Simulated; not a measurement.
# Pt2H8K4, PBE: a self-consistent calculation at fixed positions

Program: an electronic-structure code (development build), plane waves with its own PAW datasets. The cell is disordered. It was generated, and needn't be a real material.

## Input

Lengths are in Å, energies in eV and positions fractional. Keys for the starting density, mixing and convergence are left out.

```yaml
crystal:
  lattice:
    - [7.275256, 0.35672, 1.14191]
    - [-0.994083, 5.915967, 0.760168]
    - [1.262175, 1.530367, 6.682357]
  atoms:
    - { symbol: Pt, position: [0.059661, 0.437868, 0.879438] }
    - { symbol: Pt, position: [0.286674, 0.225989, 0.076089] }
    - { symbol: H, position: [0.349602, 0.509538, 0.215919] }
    - { symbol: H, position: [0.475978, 0.729064, 0.209005] }
    - { symbol: H, position: [0.285388, 0.265058, 0.752372] }
    - { symbol: H, position: [0.095284, 0.889189, 0.304676] }
    - { symbol: H, position: [0.327389, 0.206763, 0.562536] }
    - { symbol: H, position: [0.713824, 0.051574, 0.89521] }
    - { symbol: H, position: [0.66452, 0.536711, 0.642656] }
    - { symbol: H, position: [0.806302, 0.75527, 0.623263] }
    - { symbol: K, position: [0.614597, 0.165897, 0.262113] }
    - { symbol: K, position: [0.414725, 0.839906, 0.84989] }
    - { symbol: K, position: [0.996333, 0.273871, 0.516163] }
    - { symbol: K, position: [0.873892, 0.755357, 0.131544] }
kpoints:
  mp_grid: { grid: [3, 3, 3], shift: [0.0, 0.5, 0.0] }
magnetization:
  spin_polarized: false
scf:
  occupations: { method: fermi_dirac }
  lower_state_search: "off"
hamiltonian:
  pseudopotentials: { kind: paw }
  xc: pbe
basis:
  ecutwfc: 420
```

## Result

- Free energy: -31316.6084 eV per cell, -2236.9006 eV per atom (its zero depends on the PAW datasets)
- Energy extrapolated to zero smearing: -31316.5398 eV per cell
- Valence electrons: 80
- k-points at the start of the run: 14
- Spin: not polarised

Electrons near each atom are the smooth valence density's integral over a sphere (radii in Å: Pt 1.40, H 0.66, K 1.40). The spheres may overlap, only waves up to 11 Å⁻¹ are summed, and the values aren't ionic charges.

| Atom | Electrons |
|---|---|
| Pt 1 | 16.80 |
| Pt 2 | 16.71 |
| H 3 | 0.50 |
| H 4 | 0.52 |
| H 5 | 0.50 |
| H 6 | 0.53 |
| H 7 | 0.57 |
| H 8 | 0.57 |
| H 9 | 0.49 |
| H 10 | 0.47 |
| K 11 | 7.85 |
| K 12 | 7.87 |
| K 13 | 7.86 |
| K 14 | 7.86 |

Long-wave Fourier components of the smooth valence density, as its integral over the cell times exp(-iG·r), in electrons:

| h k l | d, Å | Re | Im |
|---|---|---|---|
| 1 0 0 | 6.767 | 10.5 | -15.6 |
| 0 0 1 | 6.120 | 26.1 | -1.88 |
| 1 0 1 | 5.789 | 6.56 | -7.33 |
| 0 1 0 | 5.614 | -5.36 | -20.7 |
| 0 1 1 | 5.168 | -10.2 | -13.2 |
| 1 -1 0 | 4.886 | -2.66 | 7.89 |
| 1 1 1 | 4.375 | -8.21 | 2.61 |
| 1 1 0 | 3.916 | -30.8 | -0.18 |
| 1 -1 -1 | 3.884 | 18.5 | 11.1 |
| 1 0 -1 | 3.857 | -5.16 | -21.1 |
| 1 -1 1 | 3.756 | -11.7 | -15.2 |
| 2 0 1 | 3.612 | -4.11 | 16.3 |
| 0 1 -1 | 3.549 | 1.11 | 7.45 |
| 2 0 0 | 3.384 | 5.09 | 2.93 |

This state isn't known to be the ground state.
